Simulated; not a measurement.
# Sc2O12Ru2Sr4B, LDA +U: a self-consistent calculation at fixed positions

Program: an electronic-structure code (development build), plane waves with its own PAW datasets. The cell is a crystal's, with a point defect. It was generated, and needn't be a real material.

## Input

Lengths are in Å, energies in eV and positions fractional. Keys for the starting density, mixing and convergence are left out.

```yaml
crystal:
  lattice:
    - [-4.136787, 8.236056, 4.124112]
    - [4.129824, 0.001376, 4.114397]
    - [4.140245, 4.12428, -0.009045]
  atoms:
    - { symbol: Sc, position: [0.001801, 0.000695, 0.00136] }
    - { symbol: Sc, position: [0.503195, 0.503508, 0.995466] }
    - { symbol: O, position: [0.373482, 0.62246, 0.256476] }
    - { symbol: O, position: [0.879998, 0.124636, 0.245751] }
    - { symbol: O, position: [0.124425, 0.871166, 0.252856] }
    - { symbol: O, position: [0.623976, 0.374684, 0.253884] }
    - { symbol: O, position: [0.127011, 0.878567, 0.751951] }
    - { symbol: O, position: [0.62507, 0.371732, 0.751471] }
    - { symbol: O, position: [0.375533, 0.622936, 0.752708] }
    - { symbol: O, position: [0.87394, 0.12255, 0.751273] }
    - { symbol: O, position: [0.126958, 0.376042, 0.750366] }
    - { symbol: O, position: [0.625993, 0.871312, 0.749098] }
    - { symbol: O, position: [0.375833, 0.124683, 0.248651] }
    - { symbol: O, position: [0.874267, 0.625837, 0.246081] }
    - { symbol: Ru, position: [0.252632, 0.749221, 0.510435], spin: 2.0 }
    - { symbol: Ru, position: [0.752159, 0.252503, 0.495174], spin: 2.0 }
    - { symbol: Sr, position: [0.129019, 0.376144, 0.245923] }
    - { symbol: Sr, position: [0.626378, 0.867586, 0.251389] }
    - { symbol: Sr, position: [0.375061, 0.122418, 0.754162] }
    - { symbol: Sr, position: [0.881324, 0.626884, 0.739929] }
    - { symbol: B, position: [0.597677, 0.099669, 0.828782] }
kpoints:
  mp_grid: { grid: [2, 4, 4], shift: [0.0, 0.0, 0.0] }
magnetization:
  spin_polarized: true
scf:
  occupations: { method: fermi_dirac, width: 0.0392 }
hamiltonian:
  pseudopotentials: { kind: paw }
  xc: lda
  hubbard:
    projectors: all-electron-ortho-atomic
    sites: [{ species: Ru, l: d, u_eff: 1.02 }]
basis:
  ecutwfc: 420
```

## Result

- Free energy: -36297.9103 eV per cell, -1728.4719 eV per atom (its zero depends on the PAW datasets)
- Energy extrapolated to zero smearing: -36297.8949 eV per cell
- Valence electrons: 169
- k-points at the start of the run: 20
- Spin: collinear
- Total spin moment of the cell: about 1.3 μB

Electrons near each atom are the smooth valence density's integral over a sphere (radii in Å: Sc 1.40, O 0.95, Ru 1.40, Sr 1.40, B 1.15). The spheres may overlap, only waves up to 11 Å⁻¹ are summed, and the values aren't ionic charges. The spin moments are the program's own, from other spheres that don't overlap.

| Atom | Electrons | Spin moment, μB |
|---|---|---|
| Sc 1 | 10.32 | 0.00 |
| Sc 2 | 10.31 | -0.01 |
| O 3 | 5.58 | 0.08 |
| O 4 | 5.60 | -0.01 |
| O 5 | 5.59 | 0.09 |
| O 6 | 5.61 | -0.04 |
| O 7 | 5.60 | 0.13 |
| O 8 | 5.82 | -0.03 |
| O 9 | 5.63 | 0.10 |
| O 10 | 5.60 | -0.08 |
| O 11 | 5.60 | 0.12 |
| O 12 | 5.69 | -0.05 |
| O 13 | 5.59 | 0.09 |
| O 14 | 5.60 | -0.03 |
| Ru 15 | 15.22 | 1.28 |
| Ru 16 | 15.68 | -0.38 |
| Sr 17 | 7.95 | 0.00 |
| Sr 18 | 8.09 | -0.02 |
| Sr 19 | 8.03 | -0.01 |
| Sr 20 | 7.95 | 0.00 |
| B 21 | 4.10 | -0.05 |

Long-wave Fourier components of the smooth valence density, as the integral over the cell of the density times exp(-iG·r), in electrons:

| h k l | d, Å | Re | Im |
|---|---|---|---|
| 1 0 0 | 9.531 | -1.98 | 1.05 |
| 0 1 1 | 4.983 | 1.71 | 0.74 |
| 1 0 1 | 4.977 | -0.42 | -1.47 |
| 0 1 0 | 4.968 | 1.36 | -0.78 |
| 0 0 1 | 4.774 | -7.38 | 2.11 |
| 2 0 0 | 4.766 | -7.60 | -1.51 |
| 1 1 1 | 4.760 | -10.7 | 0.93 |
| 1 -1 0 | 4.758 | -9.91 | 0.21 |
| 1 -1 -1 | 4.137 | 34.3 | 2.63 |
| 1 1 0 | 4.121 | 34.5 | 1.35 |
| 2 0 1 | 4.121 | 36.7 | -1.51 |
| 1 0 -1 | 3.796 | -0.93 | 1.47 |
| 2 -1 0 | 3.784 | 1.64 | -0.85 |
| 2 1 1 | 3.780 | 2.15 | -2.14 |

This state isn't known to be the ground state.
